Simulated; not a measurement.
# Ni12C4, PBE: a self-consistent calculation at fixed positions

Program: an electronic-structure code (development build), plane waves with its own PAW datasets. The cell is strained, with displaced atoms. It was generated, and needn't be a real material.

## Input

Lengths are in Å, energies in eV and positions fractional. Keys for the starting density, mixing and convergence are left out.

```yaml
crystal:
  lattice:
    - [4.52594, -0.089227, -0.042458]
    - [-0.114522, 6.008881, -0.041553]
    - [-0.037658, -0.028714, 3.995689]
  atoms:
    - { symbol: Ni, position: [0.533808, 0.755568, 0.140018] }
    - { symbol: Ni, position: [0.978871, 0.214511, 0.613346] }
    - { symbol: Ni, position: [0.053449, 0.736567, 0.350476] }
    - { symbol: Ni, position: [0.498033, 0.289274, 0.8311] }
    - { symbol: Ni, position: [0.277444, 0.436386, 0.302321] }
    - { symbol: Ni, position: [0.171341, 0.547464, 0.762409] }
    - { symbol: Ni, position: [0.843213, 0.067639, 0.184725] }
    - { symbol: Ni, position: [0.639735, 0.937412, 0.695818] }
    - { symbol: Ni, position: [0.679976, 0.572337, 0.659884] }
    - { symbol: Ni, position: [0.846406, 0.43406, 0.197471] }
    - { symbol: Ni, position: [0.190776, 0.923295, 0.851373] }
    - { symbol: Ni, position: [0.337148, 0.015604, 0.310994] }
    - { symbol: C, position: [0.402737, 0.719524, 0.525617] }
    - { symbol: C, position: [0.088804, 0.249835, 0.020996] }
    - { symbol: C, position: [0.884778, 0.798963, 0.975073] }
    - { symbol: C, position: [0.625154, 0.238299, 0.414842] }
kpoints:
  mp_grid: { grid: [4, 3, 5], shift: [0.0, 0.5, 0.5] }
magnetization:
  spin_polarized: false
scf:
  occupations: { method: fermi_dirac }
  lower_state_search: "off"
hamiltonian:
  pseudopotentials: { kind: paw }
  xc: pbe
basis:
  ecutwfc: 420
```

## Result

- Free energy: -71055.8224 eV per cell, -4440.9889 eV per atom (its zero depends on the PAW datasets)
- Energy extrapolated to zero smearing: -71055.7127 eV per cell
- Valence electrons: 232
- k-points at the start of the run: 31
- Spin: not polarised

Electrons near each atom are the smooth valence density's integral over a sphere (radii in Å: Ni 1.38, C 1.06). The spheres may overlap, only waves up to 11 Å⁻¹ are summed, and the values aren't ionic charges.

| Atom | Electrons |
|---|---|
| Ni 1 | 20.33 |
| Ni 2 | 20.06 |
| Ni 3 | 20.37 |
| Ni 4 | 19.39 |
| Ni 5 | 20.15 |
| Ni 6 | 19.89 |
| Ni 7 | 20.55 |
| Ni 8 | 20.02 |
| Ni 9 | 19.92 |
| Ni 10 | 20.24 |
| Ni 11 | 20.09 |
| Ni 12 | 20.09 |
| C 13 | 5.29 |
| C 14 | 4.90 |
| C 15 | 4.98 |
| C 16 | 4.75 |

Long-wave Fourier components of the smooth valence density, as its integral over the cell times exp(-iG·r), in electrons:

| h k l | d, Å | Re | Im |
|---|---|---|---|
| 0 1 0 | 6.005 | -0.15 | 5.26 |
| 1 0 0 | 4.523 | 2.75 | -4.25 |
| 0 0 1 | 3.995 | -5.64 | -3.98 |
| 1 -1 0 | 3.682 | -11.4 | 9.71 |
| 1 1 0 | 3.547 | 2.27 | -6.25 |
| 0 1 -1 | 3.349 | 2.95 | 3.84 |
| 0 1 1 | 3.304 | 10.8 | -1.33 |
| 1 0 -1 | 3.023 | -5.21 | 12.4 |
| 0 2 0 | 3.002 | 18.2 | 8.77 |
| 1 0 1 | 2.966 | -10.1 | -9.27 |
| 1 -1 -1 | 2.717 | -1.68 | -12.5 |
| 1 -1 1 | 2.699 | 5.12 | 4.95 |
| 1 1 -1 | 2.684 | 12.7 | -2.21 |
| 1 1 1 | 2.622 | 0.56 | 1.09 |

This state isn't known to be the ground state.
